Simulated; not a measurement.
# Se4In2Tl2, PBEsol: a self-consistent calculation at fixed positions

Program: an electronic-structure code (development build), plane waves with its own PAW datasets. The cell is strained, with displaced atoms. It was generated, and needn't be a real material.

## Input

Lengths are in Å, energies in eV and positions fractional. Keys for the starting density, mixing and convergence are left out.

```yaml
crystal:
  lattice:
    - [-3.989064, 4.002688, 3.3856]
    - [3.99816, -3.984396, 3.374796]
    - [3.962896, 3.958229, -3.364108]
  atoms:
    - { symbol: Se, position: [0.647519, 0.154537, 0.854352] }
    - { symbol: Se, position: [0.212482, 0.384822, 0.532847] }
    - { symbol: Se, position: [0.255354, 0.759395, 0.160522] }
    - { symbol: Se, position: [0.845691, 0.641229, 0.485444] }
    - { symbol: In, position: [0.20643, 0.214541, 0.980722] }
    - { symbol: In, position: [0.732208, 0.785918, 0.010246] }
    - { symbol: Tl, position: [0.712638, 0.257277, 0.496455] }
    - { symbol: Tl, position: [0.246308, 0.736003, 0.506919] }
kpoints:
  mp_grid: { grid: [4, 4, 3], shift: [0.0, 0.0, 0.0] }
magnetization:
  spin_polarized: false
scf:
  occupations: { method: methfessel_paxton, width: 0.027 }
  lower_state_search: "off"
hamiltonian:
  pseudopotentials: { kind: paw }
  xc: pbesol
basis:
  ecutwfc: 420
```

## Result

- Free energy: -55337.1545 eV per cell, -6917.1443 eV per atom (its zero depends on the PAW datasets)
- Energy extrapolated to zero smearing: -55337.1545 eV per cell
- Valence electrons: 116
- k-points at the start of the run: 26
- Spin: not polarised

Electrons near each atom are the smooth valence density's integral over a sphere (radii in Å: Se 1.40, In 1.40, Tl 1.40). The spheres may overlap, only waves up to 11 Å⁻¹ are summed, and the values aren't ionic charges.

| Atom | Electrons |
|---|---|
| Se 1 | 15.01 |
| Se 2 | 15.19 |
| Se 3 | 15.09 |
| Se 4 | 15.35 |
| In 5 | 11.25 |
| In 6 | 11.27 |
| Tl 7 | 11.43 |
| Tl 8 | 11.92 |

Long-wave Fourier components of the smooth valence density, as the integral over the cell of the density times exp(-iG·r), in electrons:

| h k l | d, Å | Re | Im |
|---|---|---|---|
| 1 -1 0 | 5.648 | -17.3 | -0.15 |
| 0 0 1 | 5.611 | -11.3 | 1.68 |
| 1 0 0 | 5.167 | 1.83 | -4.82 |
| 0 1 0 | 5.160 | -7.22 | 3.95 |
| 1 0 -1 | 5.146 | 1.66 | 7.64 |
| 0 1 -1 | 5.139 | 5.21 | -5.49 |
| 1 -1 -1 | 3.981 | 14.4 | 4.03 |
| 1 -1 1 | 3.980 | 8.00 | 7.86 |
| 1 1 -1 | 3.380 | 9.76 | 3.29 |
| 2 -1 0 | 3.161 | 31.8 | -3.18 |
| 1 -2 0 | 3.157 | -18.8 | 3.46 |
| 2 -1 -1 | 3.157 | -39.2 | -1.60 |
| 1 -2 1 | 3.152 | 35.0 | -4.81 |
| 1 0 1 | 3.151 | -22.1 | -3.27 |

This state isn't known to be the ground state.
